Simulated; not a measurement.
# Ga4Ba, r2SCAN: a self-consistent calculation at fixed positions

Program: an electronic-structure code (development build), plane waves with its own PAW datasets. The cell is strained, with displaced atoms. It was generated, and needn't be a real material.

## Input

Lengths are in Å, energies in eV and positions fractional. Keys for the starting density, mixing and convergence are left out.

```yaml
crystal:
  lattice:
    - [-0.010205, 4.466888, 0.010131]
    - [4.489089, -0.010205, 0.013424]
    - [2.22353, 2.216333, -5.230517]
  atoms:
    - { symbol: Ga, position: [0.755622, 0.252963, 0.464955] }
    - { symbol: Ga, position: [0.213065, 0.726885, 0.519457] }
    - { symbol: Ga, position: [0.331166, 0.327903, 0.322361] }
    - { symbol: Ga, position: [0.600027, 0.619464, 0.730029] }
    - { symbol: Ba, position: [0.014086, 0.040627, 0.997218] }
kpoints:
  mp_grid: { grid: [5, 4, 4], shift: [0.5, 0.0, 0.0] }
magnetization:
  spin_polarized: false
scf:
  occupations: { method: fermi_dirac }
  lower_state_search: "off"
hamiltonian:
  pseudopotentials: { kind: paw }
  xc: r2scan
basis:
  ecutwfc: 500
```

## Result

- Free energy: -21127.0142 eV per cell, -4225.4028 eV per atom (its zero depends on the PAW datasets)
- Energy extrapolated to zero smearing: -21126.9936 eV per cell
- Valence electrons: 62
- k-points at the start of the run: 42
- Spin: not polarised

Electrons near each atom are the smooth valence density's integral over a sphere (radii in Å: Ga 1.40, Ba 1.40). The spheres may overlap, only waves up to 11 Å⁻¹ are summed, and the values aren't ionic charges.

| Atom | Electrons |
|---|---|
| Ga 1 | 12.29 |
| Ga 2 | 12.29 |
| Ga 3 | 12.33 |
| Ga 4 | 12.17 |
| Ba 5 | 7.43 |

Long-wave Fourier components of the smooth valence density, as the integral over the cell of the density times exp(-iG·r), in electrons:

| h k l | d, Å | Re | Im |
|---|---|---|---|
| 0 0 1 | 5.242 | -22.0 | 0.10 |
| 0 1 0 | 4.136 | -9.22 | -3.62 |
| 0 1 1 | 4.118 | -9.03 | -1.50 |
| 1 0 0 | 4.116 | -5.54 | -3.23 |
| 1 0 1 | 4.103 | -4.96 | -0.83 |
| 1 -1 0 | 3.174 | 3.58 | 0.91 |
| 1 1 1 | 3.159 | 3.34 | -1.10 |
| 0 1 -1 | 2.766 | 22.5 | 4.59 |
| 1 0 -1 | 2.759 | 12.2 | 5.31 |
| 0 1 2 | 2.750 | 23.3 | -2.55 |
| 1 0 2 | 2.746 | 15.9 | -2.73 |
| 1 -1 1 | 2.716 | 13.7 | 2.62 |
| 1 1 0 | 2.715 | 16.2 | 0.60 |
| 1 -1 -1 | 2.714 | 15.8 | -0.62 |

This state isn't known to be the ground state.
